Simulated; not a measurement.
# Cu4La4Mg2, a composed functional: a self-consistent calculation at fixed positions

Program: an electronic-structure code (development build), plane waves with its own PAW datasets. The cell is strained, with displaced atoms. It was generated, and needn't be a real material.

## Input

Lengths are in Å, energies in eV and positions fractional. Keys for the starting density, mixing and convergence are left out.

```yaml
crystal:
  lattice:
    - [8.059088, 0.106231, -0.167738]
    - [0.106231, 7.900705, 0.049699]
    - [-0.083925, 0.024866, 3.998782]
  atoms:
    - { symbol: Cu, position: [0.391417, 0.897241, 0.9928] }
    - { symbol: Cu, position: [0.122341, 0.391997, 0.018415] }
    - { symbol: Cu, position: [0.627167, 0.121751, 0.011922] }
    - { symbol: Cu, position: [0.872328, 0.628711, 0.992535] }
    - { symbol: La, position: [0.170186, 0.680877, 0.507717] }
    - { symbol: La, position: [0.329985, 0.175852, 0.480294] }
    - { symbol: La, position: [0.82945, 0.323481, 0.478696] }
    - { symbol: La, position: [0.692014, 0.821133, 0.4905] }
    - { symbol: Mg, position: [0.994825, 0.991662, 0.049339] }
    - { symbol: Mg, position: [0.490826, 0.488913, 0.999529] }
kpoints:
  mp_grid: { grid: [3, 3, 5], shift: [0.0, 0.0, 0.0] }
magnetization:
  spin_polarized: false
scf:
  occupations: { method: methfessel_paxton, width: 0.0272 }
  lower_state_search: "off"
hamiltonian:
  pseudopotentials: { kind: paw }
  xc: { exchange: b88, correlation: lda }
basis:
  ecutwfc: 420
```

## Result

- Free energy: -55899.7759 eV per cell, -5589.9776 eV per atom (its zero depends on the PAW datasets)
- Energy extrapolated to zero smearing: -55899.7759 eV per cell
- Valence electrons: 140
- k-points at the start of the run: 23
- Spin: not polarised

Electrons near each atom are the smooth valence density's integral over a sphere (radii in Å: Cu 1.40, La 1.40, Mg 1.40). The spheres may overlap, only waves up to 11 Å⁻¹ are summed, and the values aren't ionic charges.

| Atom | Electrons |
|---|---|
| Cu 1 | 18.47 |
| Cu 2 | 18.48 |
| Cu 3 | 18.50 |
| Cu 4 | 18.54 |
| La 5 | 8.27 |
| La 6 | 8.26 |
| La 7 | 8.25 |
| La 8 | 8.27 |
| Mg 9 | 8.91 |
| Mg 10 | 8.86 |

Long-wave Fourier components of the smooth valence density, as its integral over the cell times exp(-iG·r), in electrons:

| h k l | d, Å | Re | Im |
|---|---|---|---|
| 1 0 0 | 8.052 | 0.07 | 2.33 |
| 0 1 0 | 7.898 | 1.09 | 0.12 |
| 1 1 0 | 5.716 | -28.4 | 4.95 |
| 1 -1 0 | 5.564 | -24.6 | -1.47 |
| 2 0 0 | 4.026 | 4.68 | 2.17 |
| 0 0 1 | 3.996 | 56.8 | -5.67 |
| 0 2 0 | 3.949 | 9.10 | 1.07 |
| 1 0 -1 | 3.641 | -2.16 | 3.98 |
| 2 1 0 | 3.627 | -24.5 | 2.69 |
| 0 1 1 | 3.585 | -3.54 | -2.15 |
| 1 2 0 | 3.584 | 25.8 | -5.73 |
| 2 -1 0 | 3.548 | 28.2 | 1.96 |
| 0 1 -1 | 3.546 | 4.34 | 1.79 |
| 1 0 1 | 3.521 | -1.83 | -1.41 |

This state isn't known to be the ground state.
